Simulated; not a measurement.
# K4O6Pb4, PBE: a self-consistent calculation at fixed positions

Program: an electronic-structure code (development build), plane waves with its own PAW datasets. The cell is disordered. It was generated, and needn't be a real material.

## Input

Lengths are in Å, energies in eV and positions fractional. Keys for the starting density, mixing and convergence are left out.

```yaml
crystal:
  lattice:
    - [7.104479, 0.569828, 1.036198]
    - [0.675068, 5.779096, 0.493689]
    - [-1.120592, -0.851014, 7.399102]
  atoms:
    - { symbol: K, position: [0.704655, 0.094155, 0.885529] }
    - { symbol: K, position: [0.352633, 0.974553, 0.574819] }
    - { symbol: K, position: [0.49271, 0.42409, 0.332362] }
    - { symbol: K, position: [0.28448, 0.546146, 0.884375] }
    - { symbol: O, position: [0.983066, 0.335681, 0.828995] }
    - { symbol: O, position: [0.772884, 0.659563, 0.714577] }
    - { symbol: O, position: [0.934268, 0.360375, 0.248214] }
    - { symbol: O, position: [0.164023, 0.730701, 0.247513] }
    - { symbol: O, position: [0.152487, 0.056942, 0.885706] }
    - { symbol: O, position: [0.631096, 0.849279, 0.315667] }
    - { symbol: Pb, position: [0.355967, 0.980987, 0.138345] }
    - { symbol: Pb, position: [0.749869, 0.595855, 0.040835] }
    - { symbol: Pb, position: [0.894043, 0.233483, 0.534184] }
    - { symbol: Pb, position: [0.034305, 0.660021, 0.524556] }
kpoints:
  mp_grid: { grid: [3, 3, 3], shift: [0.5, 0.5, 0.5] }
magnetization:
  spin_polarized: false
scf:
  occupations: { method: fermi_dirac }
  lower_state_search: "off"
hamiltonian:
  pseudopotentials: { kind: paw }
  xc: pbe
basis:
  ecutwfc: 420
```

## Result

- Free energy: -57172.1943 eV per cell, -4083.7282 eV per atom (its zero depends on the PAW datasets)
- Energy extrapolated to zero smearing: -57172.1000 eV per cell
- Valence electrons: 128
- k-points at the start of the run: 14
- Spin: not polarised

Electrons near each atom are the smooth valence density's integral over a sphere (radii in Å: K 1.40, O 0.95, Pb 1.40). The spheres may overlap, only waves up to 11 Å⁻¹ are summed, and the values aren't ionic charges.

| Atom | Electrons |
|---|---|
| K 1 | 7.89 |
| K 2 | 7.88 |
| K 3 | 7.89 |
| K 4 | 7.87 |
| O 5 | 5.40 |
| O 6 | 5.45 |
| O 7 | 5.44 |
| O 8 | 5.47 |
| O 9 | 5.40 |
| O 10 | 5.46 |
| Pb 11 | 11.97 |
| Pb 12 | 11.91 |
| Pb 13 | 11.99 |
| Pb 14 | 11.95 |

Long-wave Fourier components of the smooth valence density, as the integral over the cell of the density times exp(-iG·r), in electrons:

| h k l | d, Å | Re | Im |
|---|---|---|---|
| 0 0 1 | 7.524 | 0.18 | -3.46 |
| 1 0 0 | 7.050 | 12.0 | 4.06 |
| 0 1 0 | 5.710 | -4.69 | 5.93 |
| 1 0 -1 | 5.157 | -7.94 | -14.1 |
| 1 0 1 | 5.131 | -16.4 | 13.4 |
| 1 1 0 | 4.960 | -8.23 | -20.9 |
| 0 1 -1 | 4.648 | -6.34 | 0.14 |
| 0 1 1 | 4.455 | 8.28 | 1.11 |
| 1 1 -1 | 4.223 | -1.68 | -8.38 |
| 1 1 1 | 4.064 | -8.25 | -8.77 |
| 1 -1 0 | 4.051 | -20.5 | -6.68 |
| 0 0 2 | 3.762 | 4.85 | 2.66 |
| 1 -1 1 | 3.610 | 1.92 | 1.96 |
| 1 -1 -1 | 3.526 | 16.4 | -5.44 |

This state isn't known to be the ground state.
